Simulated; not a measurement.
# PtK2Br6, r2SCAN: a self-consistent calculation at fixed positions

Program: an electronic-structure code (development build), plane waves with its own PAW datasets. The cell is strained, with displaced atoms. It was generated, and needn't be a real material.

## Input

Lengths are in Å, energies in eV and positions fractional. Keys for the starting density, mixing and convergence are left out.

```yaml
crystal:
  lattice:
    - [-0.103217, 5.155179, 5.17311]
    - [4.962767, -0.044824, 5.114717]
    - [5.017864, 5.151883, -0.09992]
  atoms:
    - { symbol: Pt, position: [0.99386, 0.020266, 0.993734] }
    - { symbol: K, position: [0.255696, 0.240663, 0.246769] }
    - { symbol: K, position: [0.752148, 0.756304, 0.745771] }
    - { symbol: Br, position: [0.761252, 0.235459, 0.244307] }
    - { symbol: Br, position: [0.232982, 0.766822, 0.234765] }
    - { symbol: Br, position: [0.227144, 0.760986, 0.765334] }
    - { symbol: Br, position: [0.758424, 0.238168, 0.766445] }
    - { symbol: Br, position: [0.252351, 0.239287, 0.752685] }
    - { symbol: Br, position: [0.753829, 0.758284, 0.232873] }
kpoints:
  mp_grid: { grid: [3, 3, 3], shift: [0.5, 0.0, 0.0] }
magnetization:
  spin_polarized: false
scf:
  occupations: { method: fermi_dirac }
  lower_state_search: "off"
hamiltonian:
  pseudopotentials: { kind: paw }
  xc: r2scan
basis:
  ecutwfc: 500
```

## Result

- Free energy: -32389.0140 eV per cell, -3598.7793 eV per atom (its zero depends on the PAW datasets)
- Energy extrapolated to zero smearing: -32389.0134 eV per cell
- Valence electrons: 78
- k-points at the start of the run: 14
- Spin: not polarised

Electrons near each atom are the smooth valence density's integral over a sphere (radii in Å: Pt 1.40, K 1.40, Br 1.40). The spheres may overlap, only waves up to 11 Å⁻¹ are summed, and the values aren't ionic charges.

| Atom | Electrons |
|---|---|
| Pt 1 | 17.11 |
| K 2 | 7.79 |
| K 3 | 7.79 |
| Br 4 | 6.21 |
| Br 5 | 6.12 |
| Br 6 | 6.14 |
| Br 7 | 6.17 |
| Br 8 | 6.10 |
| Br 9 | 6.05 |

Long-wave Fourier components of the smooth valence density, as the integral over the cell of the density times exp(-iG·r), in electrons:

| h k l | d, Å | Re | Im |
|---|---|---|---|
| 1 0 0 | 5.995 | 17.6 | 0.66 |
| 0 0 1 | 5.988 | 18.1 | 0.59 |
| 0 1 0 | 5.902 | 18.7 | -1.89 |
| 1 1 1 | 5.834 | 16.4 | -0.72 |
| 1 1 0 | 5.192 | 11.1 | -0.38 |
| 1 0 1 | 5.176 | 11.2 | 1.28 |
| 0 1 1 | 5.040 | 11.0 | -1.22 |
| 0 1 -1 | 3.681 | 16.3 | -1.57 |
| 1 0 -1 | 3.674 | 16.5 | -0.35 |
| 2 1 1 | 3.651 | 16.3 | -0.30 |
| 1 -1 0 | 3.628 | 16.2 | 0.95 |
| 1 1 2 | 3.594 | 16.3 | 0.90 |
| 1 2 1 | 3.562 | 15.9 | -2.57 |
| 1 1 -1 | 3.153 | 12.1 | -1.32 |

This state isn't known to be the ground state.
